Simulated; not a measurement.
# Ce2Sn2Au2, PBE: a self-consistent calculation at fixed positions

Program: an electronic-structure code (development build), plane waves with its own PAW datasets. The cell matches entry 7209380 of the Crystallography Open Database, at 1.047 times its volume per atom.

## Input

Lengths are in Å, energies in eV and positions fractional. Keys for the starting density, mixing and convergence are left out.

```yaml
crystal:
  lattice:
    - [2.399937, 4.156811, 0.0]
    - [-2.399937, 4.156811, 0.0]
    - [0.0, 0.0, 7.834954]
  atoms:
    - { symbol: Ce, position: [0.0, 0.0, 0.02326] }
    - { symbol: Ce, position: [0.0, 0.0, 0.52326] }
    - { symbol: Sn, position: [0.6667, 0.6666, 0.8014] }
    - { symbol: Sn, position: [0.3334, 0.3333, 0.3014] }
    - { symbol: Au, position: [0.6667, 0.6666, 0.22] }
    - { symbol: Au, position: [0.3334, 0.3333, 0.72] }
kpoints:
  mp_grid: { grid: [4, 4, 3], shift: [0.0, 0.0, 0.0] }
magnetization:
  spin_polarized: false
scf:
  occupations: { method: fermi_dirac }
  lower_state_search: "off"
hamiltonian:
  pseudopotentials: { kind: paw }
  xc: pbe
basis:
  ecutwfc: 420
```

## Result

- Free energy: -51502.6906 eV per cell, -8583.7818 eV per atom (its zero depends on the PAW datasets)
- Energy extrapolated to zero smearing: -51502.4088 eV per cell
- Valence electrons: 90
- k-points at the start of the run: 17
- Spin: not polarised

Electrons near each atom are the smooth valence density's integral over a sphere (radii in Å: Ce 1.40, Sn 1.40, Au 1.40). The spheres may overlap, only waves up to 11 Å⁻¹ are summed, and the values aren't ionic charges.

| Atom | Electrons |
|---|---|
| Ce 1 | 9.28 |
| Ce 2 | 9.28 |
| Sn 3 | 12.33 |
| Sn 4 | 12.33 |
| Au 5 | 17.86 |
| Au 6 | 17.86 |

Long-wave Fourier components of the smooth valence density, as its integral over the cell times exp(-iG·r), in electrons:

| h k l | d, Å | Re | Im |
|---|---|---|---|
| 0 1 0 | 4.157 | -11.0 | -0.01 |
| 1 0 0 | 4.157 | -11.0 | 0.01 |
| 1 1 0 | 4.157 | -11.0 | 0.00 |
| 0 0 2 | 3.917 | -29.6 | -2.27 |
| 0 1 1 | 3.672 | 7.56 | 9.71 |
| 0 1 -1 | 3.672 | -7.57 | 9.70 |
| 1 0 1 | 3.672 | 7.57 | 9.70 |
| 1 0 -1 | 3.672 | -7.56 | 9.71 |
| 1 1 1 | 3.672 | -7.57 | -9.71 |
| 1 1 -1 | 3.672 | 7.57 | -9.71 |
| 0 1 2 | 2.851 | 24.5 | -3.00 |
| 0 1 -2 | 2.851 | 24.5 | 3.01 |
| 1 0 2 | 2.851 | 24.5 | -3.01 |
| 1 0 -2 | 2.851 | 24.5 | 3.00 |

This state isn't known to be the ground state.
